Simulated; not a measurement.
# S2CrCu, PBE +U with spin-orbit coupling: a self-consistent calculation at fixed positions

Program: an electronic-structure code (development build), plane waves with its own PAW datasets. The cell is a known structure type with other elements put in, then strained and with its atoms displaced. It was generated, and needn't be a real material.

## Input

Lengths are in Å, energies in eV and positions fractional. Keys for the starting density, mixing and convergence are left out.

```yaml
crystal:
  lattice:
    - [3.597094, -0.023476, -0.013121]
    - [-1.818878, 3.107293, 0.010819]
    - [-1.82845, 1.052256, 6.242392]
  atoms:
    - { symbol: S, position: [0.968338, 0.01658, 0.994897] }
    - { symbol: S, position: [0.163, 0.861109, 0.405194] }
    - { symbol: Cr, position: [0.751563, 0.271704, 0.224097], spin: 3, spin_axis: [0.99997, -0.00653, -0.00365] }
    - { symbol: Cu, position: [0.248209, 0.683791, 0.776861], spin: 1, spin_axis: [0.99997, -0.00653, -0.00365] }
kpoints:
  mp_grid: { grid: [6, 6, 3], shift: [0.0, 0.5, 0.0] }
magnetization:
  noncollinear: true
  spin_orbit: true
scf:
  occupations: { method: fermi_dirac }
hamiltonian:
  pseudopotentials: { kind: paw_fr }
  xc: pbe
  hubbard:
    projectors: all-electron-ortho-atomic
    sites:
      - { species: Cr, l: d, u_eff: 5.33 }
      - { species: Cu, l: d, u_eff: 5.8 }
basis:
  ecutwfc: 420
```

## Result

- Free energy: -11804.8380 eV per cell, -2951.2095 eV per atom (its zero depends on the PAW datasets)
- Energy extrapolated to zero smearing: -11804.8189 eV per cell
- Valence electrons: 45
- k-points at the start of the run: 108
- Spin: spinor wavefunctions
- Total spin moment of the cell: about (3.1, 0.0, 0.0) μB

Electrons near each atom are the smooth valence density's integral over a sphere (radii in Å: S 1.32, Cr 1.40, Cu 1.40). The spheres may overlap, only waves up to 11 Å⁻¹ are summed, and the values aren't ionic charges. The spin moments are the program's own, under a smooth weight round each atom that overlaps its neighbours', so an atom can show some of a neighbour's spin and they needn't add up to the total.

| Atom | Electrons | Spin moment (x, y, z), μB |
|---|---|---|
| S 1 | 5.48 | -0.17, 0.00, 0.00 |
| S 2 | 5.51 | -0.20, 0.00, 0.00 |
| Cr 3 | 13.40 | 3.28, -0.02, -0.01 |
| Cu 4 | 18.50 | -0.08, 0.00, 0.00 |

Eigenvalues of the Hubbard occupation matrices (spin and orbital together):

- Cr 3 3d: 0.03 0.06 0.07 0.14 0.15 0.65 0.74 0.97 0.97 0.99
- Cu 4 3d: 0.97 0.98 0.98 0.98 0.99 0.99 0.99 0.99 1.00 1.00

Long-wave Fourier components of the smooth valence density, as the integral over the cell of the density times exp(-iG·r), in electrons:

| h k l | d, Å | Re | Im |
|---|---|---|---|
| 0 0 1 | 6.234 | 5.82 | 2.52 |
| 0 0 2 | 3.117 | -19.3 | 4.64 |
| 1 -1 -1 | 3.089 | 7.98 | 7.24 |
| 0 1 0 | 3.053 | -2.82 | 5.83 |
| 1 0 0 | 3.049 | 4.30 | -6.98 |
| 1 -1 0 | 2.959 | -20.9 | 2.91 |
| 0 1 1 | 2.941 | -21.0 | -6.49 |
| 1 0 -1 | 2.940 | -20.7 | 1.96 |
| 1 -1 -2 | 2.609 | 21.9 | -2.21 |
| 0 1 -1 | 2.578 | 19.4 | 4.24 |
| 1 0 1 | 2.574 | 21.8 | 0.35 |
| 1 -1 1 | 2.390 | -8.25 | -1.24 |
| 1 0 -2 | 2.389 | -6.44 | 3.68 |
| 0 1 2 | 2.388 | 0.36 | -3.84 |

This state isn't known to be the ground state.
